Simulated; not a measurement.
# K15F16, r2SCAN: a self-consistent calculation at fixed positions

Program: an electronic-structure code (development build), plane waves with its own PAW datasets. The cell is a crystal's, with a point defect. It was generated, and needn't be a real material.

## Input

Lengths are in Å, energies in eV and positions fractional. Keys for the starting density, mixing and convergence are left out.

```yaml
crystal:
  lattice:
    - [-5.42968905, 5.42968905, 5.42968905]
    - [5.42968905, -5.42968905, 5.42968905]
    - [5.42968905, 5.42968905, -5.42968905]
  atoms:
    - { symbol: K, position: [0.0, 0.25, 0.75] }
    - { symbol: K, position: [0.0, 0.5, 0.5] }
    - { symbol: K, position: [0.0, 0.75, 0.25] }
    - { symbol: K, position: [0.25, 0.0, 0.75] }
    - { symbol: K, position: [0.25, 0.25, 0.5] }
    - { symbol: K, position: [0.25, 0.5, 0.25] }
    - { symbol: K, position: [0.25, 0.75, 0.0] }
    - { symbol: K, position: [0.5, 0.0, 0.5] }
    - { symbol: K, position: [0.5, 0.25, 0.25] }
    - { symbol: K, position: [0.5, 0.5, 0.0] }
    - { symbol: K, position: [0.5, 0.75, 0.75] }
    - { symbol: K, position: [0.75, 0.0, 0.25] }
    - { symbol: K, position: [0.75, 0.25, 0.0] }
    - { symbol: K, position: [0.75, 0.5, 0.75] }
    - { symbol: K, position: [0.75, 0.75, 0.5] }
    - { symbol: F, position: [0.5, 0.5, 0.5] }
    - { symbol: F, position: [0.5, 0.75, 0.25] }
    - { symbol: F, position: [0.5, 0.0, 0.0] }
    - { symbol: F, position: [0.5, 0.25, 0.75] }
    - { symbol: F, position: [0.75, 0.5, 0.25] }
    - { symbol: F, position: [0.75, 0.75, 0.0], spin: 0.1667 }
    - { symbol: F, position: [0.75, 0.0, 0.75], spin: 0.1667 }
    - { symbol: F, position: [0.75, 0.25, 0.5] }
    - { symbol: F, position: [0.0, 0.5, 0.0] }
    - { symbol: F, position: [0.0, 0.75, 0.75], spin: 0.1667 }
    - { symbol: F, position: [0.0, 0.0, 0.5] }
    - { symbol: F, position: [0.0, 0.25, 0.25], spin: 0.1667 }
    - { symbol: F, position: [0.25, 0.5, 0.75] }
    - { symbol: F, position: [0.25, 0.75, 0.5] }
    - { symbol: F, position: [0.25, 0.0, 0.25], spin: 0.1667 }
    - { symbol: F, position: [0.25, 0.25, 0.0], spin: 0.1667 }
kpoints:
  mp_grid: { grid: [3, 3, 3], shift: [0.5, 0.5, 0.5] }
magnetization:
  spin_polarized: true
scf:
  occupations: { method: fermi_dirac, width: 0.0275 }
hamiltonian:
  pseudopotentials: { kind: paw }
  xc: r2scan
basis:
  ecutwfc: 500
```

## Result

- Free energy: -36133.5263 eV per cell, -1165.5976 eV per atom (its zero depends on the PAW datasets)
- Energy extrapolated to zero smearing: -36133.5031 eV per cell
- Valence electrons: 247
- k-points at the start of the run: 4
- Spin: collinear

Electrons near each atom are the smooth valence density's integral over a sphere (radii in Å: K 1.40, F 0.96). The spheres may overlap, only waves up to 11 Å⁻¹ are summed, and the values aren't ionic charges. The spin moments are the program's own, from other spheres that don't overlap.

| Atom | Electrons | Spin moment, μB |
|---|---|---|
| K 1 | 7.85 | 0.00 |
| K 2 | 7.85 | 0.00 |
| K 3 | 7.85 | 0.00 |
| K 4 | 7.85 | 0.00 |
| K 5 | 7.85 | 0.00 |
| K 6 | 7.85 | 0.00 |
| K 7 | 7.85 | 0.00 |
| K 8 | 7.85 | 0.00 |
| K 9 | 7.85 | 0.00 |
| K 10 | 7.85 | 0.00 |
| K 11 | 7.85 | 0.00 |
| K 12 | 7.85 | 0.00 |
| K 13 | 7.85 | 0.00 |
| K 14 | 7.85 | 0.00 |
| K 15 | 7.85 | 0.00 |
| F 16 | 6.71 | 0.00 |
| F 17 | 6.71 | 0.00 |
| F 18 | 6.71 | 0.00 |
| F 19 | 6.71 | 0.00 |
| F 20 | 6.71 | 0.00 |
| F 21 | 6.64 | 0.16 |
| F 22 | 6.64 | 0.16 |
| F 23 | 6.71 | 0.00 |
| F 24 | 6.71 | 0.00 |
| F 25 | 6.64 | 0.16 |
| F 26 | 6.71 | 0.00 |
| F 27 | 6.64 | 0.16 |
| F 28 | 6.71 | 0.00 |
| F 29 | 6.71 | 0.00 |
| F 30 | 6.64 | 0.16 |
| F 31 | 6.64 | 0.16 |

Long-wave Fourier components of the smooth valence density, as its integral over the cell times exp(-iG·r), in electrons:

| h k l | d, Å | Re | Im |
|---|---|---|---|
| 0 0 1 | 7.679 | -7.91 | 0.00 |
| 0 1 0 | 7.679 | -7.91 | 0.00 |
| 0 1 -1 | 7.679 | -7.91 | 0.00 |
| 1 0 0 | 7.679 | -7.91 | 0.00 |
| 1 0 -1 | 7.679 | -7.91 | 0.00 |
| 1 -1 0 | 7.679 | -7.91 | 0.00 |
| 1 1 -1 | 5.430 | -7.26 | 0.00 |
| 1 -1 1 | 5.430 | -7.26 | 0.00 |
| 1 -1 -1 | 5.430 | -7.26 | 0.00 |
| 0 1 1 | 4.433 | -6.44 | 0.00 |
| 0 1 -2 | 4.433 | -6.44 | 0.00 |
| 0 2 -1 | 4.433 | -6.44 | 0.00 |
| 1 0 1 | 4.433 | -6.44 | 0.00 |
| 1 0 -2 | 4.433 | -6.44 | 0.00 |

This state isn't known to be the ground state.
